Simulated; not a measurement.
# YbPt3, HSE06: a self-consistent calculation at fixed positions

Program: an electronic-structure code (development build), plane waves with its own PAW datasets. The cell is a known structure type with other elements put in, at an estimated volume. It was generated, and needn't be a real material.

## Input

Lengths are in Å, energies in eV and positions fractional. Keys for the starting density, mixing and convergence are left out.

```yaml
crystal:
  lattice:
    - [3.814484, 0.0, 0.0]
    - [0.0, 3.814484, 0.0]
    - [0.0, 0.0, 3.814484]
  atoms:
    - { symbol: Yb, position: [0.0, 0.0, 0.0] }
    - { symbol: Pt, position: [0.0, 0.5, 0.5] }
    - { symbol: Pt, position: [0.5, 0.0, 0.5] }
    - { symbol: Pt, position: [0.5, 0.5, 0.0] }
kpoints:
  mp_grid: { grid: [3, 3, 3], shift: [0, 0, 0] }
magnetization:
  spin_polarized: false
scf:
  occupations: { method: fermi_dirac }
hamiltonian:
  pseudopotentials: { kind: paw }
  xc: hse06
basis:
  ecutwfc: 420
```

## Result

The hybrid ran on the mesh above. Its free energy and density were then corrected to a 5×5×5 mesh, by adding the change that a PBE run showed between the two meshes.

- Free energy: -51370.3007 eV per cell, -12842.5752 eV per atom (its zero depends on the PAW datasets)
- Valence electrons: 78
- Spin: not polarised

Electrons near each atom are the smooth valence density's integral over a sphere (radii in Å: Yb 1.40, Pt 1.40). The spheres may overlap, only waves up to 11 Å⁻¹ are summed, and the values aren't ionic charges.

| Atom | Electrons |
|---|---|
| Yb 1 | 22.92 |
| Pt 2 | 17.50 |
| Pt 3 | 17.50 |
| Pt 4 | 17.50 |

Long-wave Fourier components of the smooth valence density, as its integral over the cell times exp(-iG·r), in electrons:

| h k l | d, Å | Re | Im |
|---|---|---|---|
| 0 0 1 | 3.814 | 5.68 | 0.00 |
| 0 1 0 | 3.814 | 5.68 | 0.00 |
| 1 0 0 | 3.814 | 5.68 | 0.00 |
| 0 1 1 | 2.697 | 5.65 | 0.00 |
| 0 1 -1 | 2.697 | 5.65 | 0.00 |
| 1 0 1 | 2.697 | 5.65 | 0.00 |
| 1 0 -1 | 2.697 | 5.65 | 0.00 |
| 1 1 0 | 2.697 | 5.65 | 0.00 |
| 1 -1 0 | 2.697 | 5.65 | 0.00 |
| 1 1 1 | 2.202 | 35.5 | 0.00 |
| 1 1 -1 | 2.202 | 35.5 | 0.00 |
| 1 -1 1 | 2.202 | 35.5 | 0.00 |
| 1 -1 -1 | 2.202 | 35.5 | 0.00 |
| 0 0 2 | 1.907 | 28.8 | 0.00 |

This state isn't known to be the ground state.
